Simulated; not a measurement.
# TmF3Rb, PBE +U with spin-orbit coupling: a self-consistent calculation at fixed positions

Program: an electronic-structure code (development build), plane waves with its own PAW datasets. The cell is a known structure type with other elements put in, at an estimated volume. It was generated, and needn't be a real material.

## Input

Lengths are in Å, energies in eV and positions fractional. Keys for the starting density, mixing and convergence are left out.

```yaml
crystal:
  lattice:
    - [4.7850313, 0.0, 0.0]
    - [0.0, 4.7850313, 0.0]
    - [0.0, 0.0, 4.7850313]
  atoms:
    - { symbol: Tm, position: [0.0, 0.0, 0.0] }
    - { symbol: F, position: [0.5, 0.0, 0.0] }
    - { symbol: F, position: [0.0, 0.5, 0.0] }
    - { symbol: F, position: [0.0, 0.0, 0.5] }
    - { symbol: Rb, position: [0.5, 0.5, 0.5] }
kpoints:
  mp_grid: { grid: [4, 4, 4], shift: [0.5, 0.5, 0.5] }
magnetization:
  noncollinear: true
  spin_orbit: true
scf:
  occupations: { method: gaussian, width: 0.0129 }
hamiltonian:
  pseudopotentials: { kind: paw_fr }
  xc: pbe
  hubbard:
    projectors: all-electron-ortho-atomic
    sites: [{ species: Tm, l: f, u_eff: 4.79 }]
basis:
  ecutwfc: 420
```

## Result

- Free energy: -18626.1498 eV per cell, -3725.2300 eV per atom (its zero depends on the PAW datasets)
- Energy extrapolated to zero smearing: -18626.1480 eV per cell
- Valence electrons: 53
- k-points at the start of the run: 32 (the crystal's symmetry wasn't imposed)
- Spin: spinor wavefunctions, with every site's spin moment under 0.01 μB

Electrons near each atom are the smooth valence density's integral over a sphere (radii in Å: Tm 1.40, F 0.96, Rb 1.40). The spheres may overlap, only waves up to 11 Å⁻¹ are summed, and the values aren't ionic charges.

| Atom | Electrons |
|---|---|
| Tm 1 | 20.83 |
| F 2 | 6.68 |
| F 3 | 6.68 |
| F 4 | 6.68 |
| Rb 5 | 7.42 |

Eigenvalues of the Hubbard occupation matrices (spin and orbital together):

- Tm 1 4f: 0.38 0.38 1.00 1.00 1.00 1.00 1.00 1.00 1.00 1.00 1.00 1.00 1.00 1.00

Long-wave Fourier components of the smooth valence density, as its integral over the cell times exp(-iG·r), in electrons:

| h k l | d, Å | Re | Im |
|---|---|---|---|
| 0 0 1 | 4.785 | 19.4 | 0.00 |
| 0 1 0 | 4.785 | 19.4 | 0.00 |
| 1 0 0 | 4.785 | 19.4 | 0.00 |
| 0 1 1 | 3.384 | 15.7 | 0.00 |
| 0 1 -1 | 3.384 | 15.7 | 0.00 |
| 1 0 1 | 3.384 | 15.7 | 0.00 |
| 1 0 -1 | 3.384 | 15.7 | 0.00 |
| 1 1 0 | 3.384 | 15.7 | 0.00 |
| 1 -1 0 | 3.384 | 15.7 | 0.00 |
| 1 1 1 | 2.763 | -4.41 | 0.00 |
| 1 1 -1 | 2.763 | -4.41 | 0.00 |
| 1 -1 1 | 2.763 | -4.41 | 0.00 |
| 1 -1 -1 | 2.763 | -4.41 | 0.00 |
| 0 0 2 | 2.393 | 30.9 | 0.00 |

A later search on this cell and these settings reached a state 253 meV per atom lower, so the state above isn't the ground state. An open f shell has many self-consistent states, and a run often ends in a higher one.
